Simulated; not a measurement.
# Zn2Al4O8, r2SCAN: a self-consistent calculation at fixed positions

Program: an electronic-structure code (development build), plane waves with its own PAW datasets. The cell is strained, with displaced atoms. It was generated, and needn't be a real material.

## Input

Lengths are in Å, energies in eV and positions fractional. Keys for the starting density, mixing and convergence are left out.

```yaml
crystal:
  lattice:
    - [0.00922, 3.987785, 3.966854]
    - [3.954256, 0.001691, 3.974384]
    - [3.954279, 3.995338, 0.001667]
  atoms:
    - { symbol: Zn, position: [0.13217, 0.134636, 0.109946] }
    - { symbol: Zn, position: [0.887818, 0.879652, 0.875449] }
    - { symbol: Al, position: [0.500514, 0.512938, 0.471884] }
    - { symbol: Al, position: [0.994771, 0.508384, 0.501508] }
    - { symbol: Al, position: [0.509668, 0.483275, 0.988946] }
    - { symbol: Al, position: [0.508125, 0.022705, 0.465036] }
    - { symbol: O, position: [0.279237, 0.264767, 0.235871] }
    - { symbol: O, position: [0.290277, 0.698649, 0.756979] }
    - { symbol: O, position: [0.266705, 0.27672, 0.686378] }
    - { symbol: O, position: [0.737636, 0.291234, 0.722657] }
    - { symbol: O, position: [0.698624, 0.271914, 0.264007] }
    - { symbol: O, position: [0.745867, 0.706787, 0.747597] }
    - { symbol: O, position: [0.268599, 0.729197, 0.239035] }
    - { symbol: O, position: [0.74143, 0.726385, 0.293076] }
kpoints:
  mp_grid: { grid: [4, 4, 4], shift: [0.0, 0.0, 0.5] }
magnetization:
  spin_polarized: false
scf:
  occupations: { method: gaussian, width: 0.2064 }
  lower_state_search: "off"
hamiltonian:
  pseudopotentials: { kind: paw }
  xc: r2scan
basis:
  ecutwfc: 500
```

## Result

- Free energy: -13379.8313 eV per cell, -955.7022 eV per atom (its zero depends on the PAW datasets)
- Energy extrapolated to zero smearing: -13379.8313 eV per cell
- Valence electrons: 84
- k-points at the start of the run: 32
- Spin: not polarised

Electrons near each atom are the smooth valence density's integral over a sphere (radii in Å: Zn 1.40, Al 1.40, O 0.95). The spheres may overlap, only waves up to 11 Å⁻¹ are summed, and the values aren't ionic charges.

| Atom | Electrons |
|---|---|
| Zn 1 | 12.20 |
| Zn 2 | 12.13 |
| Al 3 | 4.55 |
| Al 4 | 4.33 |
| Al 5 | 4.82 |
| Al 6 | 4.05 |
| O 7 | 5.98 |
| O 8 | 5.93 |
| O 9 | 5.97 |
| O 10 | 5.96 |
| O 11 | 6.02 |
| O 12 | 5.94 |
| O 13 | 5.93 |
| O 14 | 5.98 |

Long-wave Fourier components of the smooth valence density, as the integral over the cell of the density times exp(-iG·r), in electrons:

| h k l | d, Å | Re | Im |
|---|---|---|---|
| 1 1 1 | 4.589 | -6.02 | 1.07 |
| 0 1 0 | 4.586 | 2.87 | -0.98 |
| 0 0 1 | 4.586 | 8.17 | 0.10 |
| 1 0 0 | 4.575 | 5.48 | -0.70 |
| 1 0 1 | 3.991 | 0.65 | -0.36 |
| 1 1 0 | 3.970 | 0.64 | 0.90 |
| 0 1 1 | 3.950 | 0.87 | -0.81 |
| 0 1 -1 | 2.817 | 17.2 | 2.42 |
| 2 1 1 | 2.812 | -17.1 | 2.53 |
| 1 1 2 | 2.811 | -17.2 | 0.78 |
| 1 -1 0 | 2.804 | 17.6 | -1.96 |
| 1 2 1 | 2.803 | -17.1 | 1.12 |
| 1 0 -1 | 2.797 | 17.1 | -4.41 |
| 1 0 2 | 2.405 | -10.1 | -0.73 |

This state isn't known to be the ground state.
